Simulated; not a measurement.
# Ru2Cr6, a composed functional: a self-consistent calculation at fixed positions

Program: an electronic-structure code (development build), plane waves with its own PAW datasets. The cell is a known structure type with other elements put in, then strained and with its atoms displaced. It was generated, and needn't be a real material.

## Input

Lengths are in Å, energies in eV and positions fractional. Keys for the starting density, mixing and convergence are left out.

```yaml
crystal:
  lattice:
    - [4.515117, 0.00165, -0.004757]
    - [0.00165, 4.523728, -0.000348]
    - [-0.004757, -0.000348, 4.523673]
  atoms:
    - { symbol: Ru, position: [0.001322, 0.002946, 0.989424] }
    - { symbol: Ru, position: [0.484652, 0.472712, 0.547664] }
    - { symbol: Cr, position: [0.247676, 7.4e-05, 0.510044] }
    - { symbol: Cr, position: [0.491027, 0.785996, 0.970339] }
    - { symbol: Cr, position: [0.729252, 0.025853, 0.527912] }
    - { symbol: Cr, position: [0.49936, 0.255669, 0.032736] }
    - { symbol: Cr, position: [0.97632, 0.512964, 0.768036] }
    - { symbol: Cr, position: [0.954897, 0.504915, 0.240963] }
kpoints:
  mp_grid: { grid: [4, 4, 4], shift: [0.0, 0.5, 0.0] }
magnetization:
  spin_polarized: false
scf:
  occupations: { method: fermi_dirac }
  lower_state_search: "off"
hamiltonian:
  pseudopotentials: { kind: paw }
  xc: { exchange: { b88: 0.89, rpw86: 0.11 }, correlation: pbe }
basis:
  ecutwfc: 420
```

## Result

- Free energy: -32109.5835 eV per cell, -4013.6979 eV per atom (its zero depends on the PAW datasets)
- Energy extrapolated to zero smearing: -32109.4245 eV per cell
- Valence electrons: 116
- k-points at the start of the run: 32
- Spin: not polarised

Electrons near each atom are the smooth valence density's integral over a sphere (radii in Å: Ru 1.40, Cr 1.40). The spheres may overlap, only waves up to 11 Å⁻¹ are summed, and the values aren't ionic charges.

| Atom | Electrons |
|---|---|
| Ru 1 | 15.86 |
| Ru 2 | 15.87 |
| Cr 3 | 14.24 |
| Cr 4 | 14.33 |
| Cr 5 | 14.34 |
| Cr 6 | 14.32 |
| Cr 7 | 14.33 |
| Cr 8 | 14.10 |

Long-wave Fourier components of the smooth valence density, as its integral over the cell times exp(-iG·r), in electrons:

| h k l | d, Å | Re | Im |
|---|---|---|---|
| 0 1 0 | 4.524 | 2.27 | -3.26 |
| 0 0 1 | 4.524 | 2.27 | 7.07 |
| 1 0 0 | 4.515 | -1.86 | 2.85 |
| 1 0 -1 | 3.199 | 2.82 | 2.94 |
| 0 1 -1 | 3.199 | 4.08 | 2.38 |
| 0 1 1 | 3.199 | -2.88 | 3.57 |
| 1 1 0 | 3.197 | -0.19 | -0.57 |
| 1 -1 0 | 3.195 | -3.60 | -6.77 |
| 1 0 1 | 3.192 | 4.02 | -1.32 |
| 1 1 -1 | 2.613 | -2.51 | -4.80 |
| 1 -1 -1 | 2.611 | 3.87 | -1.46 |
| 1 1 1 | 2.609 | -2.21 | 0.13 |
| 1 -1 1 | 2.608 | -5.41 | 2.42 |
| 0 2 0 | 2.262 | 28.8 | 1.82 |

This state isn't known to be the ground state.
